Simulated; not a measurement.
# Sr2F2Cl2Rb2Na2S2, r2SCAN: a self-consistent calculation at fixed positions

Program: an electronic-structure code (development build), plane waves with its own PAW datasets. The cell is a stack of two films. It was generated, and needn't be a real material.

## Input

Lengths are in Å, energies in eV and positions fractional. Keys for the starting density, mixing and convergence are left out.

```yaml
crystal:
  lattice:
    - [7.279525, 0.403107, 0.063185]
    - [0.244968, 4.274387, -0.05983]
    - [0.082825, -0.129056, 9.34153]
  atoms:
    - { symbol: Sr, position: [0.119097, 0.720745, 0.286179] }
    - { symbol: Sr, position: [0.69622, 0.224532, 0.11756] }
    - { symbol: F, position: [0.913532, 0.199102, 0.301859] }
    - { symbol: F, position: [0.871851, 0.783107, 0.083043] }
    - { symbol: Cl, position: [0.546906, 0.727039, 0.282028] }
    - { symbol: Cl, position: [0.260264, 0.209017, 0.084668] }
    - { symbol: Rb, position: [0.316456, 0.981273, 0.58783] }
    - { symbol: Rb, position: [0.002868, 0.455259, 0.84538] }
    - { symbol: Na, position: [0.677007, 0.979267, 0.830704] }
    - { symbol: Na, position: [0.662509, 0.462378, 0.567791] }
    - { symbol: S, position: [0.849198, 0.9734, 0.54131] }
    - { symbol: S, position: [0.437103, 0.481493, 0.821509] }
kpoints:
  mp_grid: { grid: [3, 4, 2], shift: [0.5, 0.0, 0.5] }
magnetization:
  spin_polarized: false
scf:
  occupations: { method: fermi_dirac, width: 0.0196 }
  lower_state_search: "off"
hamiltonian:
  pseudopotentials: { kind: paw }
  xc: r2scan
basis:
  ecutwfc: 500
```

## Result

- Free energy: -22259.1288 eV per cell, -1854.9274 eV per atom (its zero depends on the PAW datasets)
- Energy extrapolated to zero smearing: -22259.1288 eV per cell
- Valence electrons: 96
- k-points at the start of the run: 12
- Spin: not polarised

Electrons near each atom are the smooth valence density's integral over a sphere (radii in Å: Sr 1.40, F 0.96, Cl 1.28, Rb 1.40, Na 1.40, S 1.32). The spheres may overlap, only waves up to 11 Å⁻¹ are summed, and the values aren't ionic charges.

| Atom | Electrons |
|---|---|
| Sr 1 | 7.97 |
| Sr 2 | 8.13 |
| F 3 | 6.74 |
| F 4 | 6.76 |
| Cl 5 | 6.29 |
| Cl 6 | 6.26 |
| Rb 7 | 7.49 |
| Rb 8 | 7.49 |
| Na 9 | 8.35 |
| Na 10 | 8.47 |
| S 11 | 5.31 |
| S 12 | 5.30 |

Long-wave Fourier components of the smooth valence density, as its integral over the cell times exp(-iG·r), in electrons:

| h k l | d, Å | Re | Im |
|---|---|---|---|
| 0 0 1 | 9.338 | 3.70 | -5.90 |
| 1 0 0 | 7.244 | 2.06 | 16.1 |
| 1 0 1 | 5.779 | 2.36 | -8.34 |
| 1 0 -1 | 5.669 | 4.03 | 11.3 |
| 0 0 2 | 4.669 | -7.25 | -6.12 |
| 0 1 0 | 4.253 | 4.01 | -1.19 |
| 1 0 2 | 3.960 | 0.62 | 7.49 |
| 0 1 -1 | 3.914 | -3.00 | -1.10 |
| 1 0 -2 | 3.889 | -3.72 | -2.58 |
| 1 1 0 | 3.862 | 3.66 | 2.88 |
| 0 1 1 | 3.828 | 2.02 | -6.16 |
| 2 0 0 | 3.622 | -6.44 | -2.04 |
| 1 1 -1 | 3.590 | -11.7 | 24.1 |
| 1 1 1 | 3.549 | -14.6 | 6.10 |

This state isn't known to be the ground state.
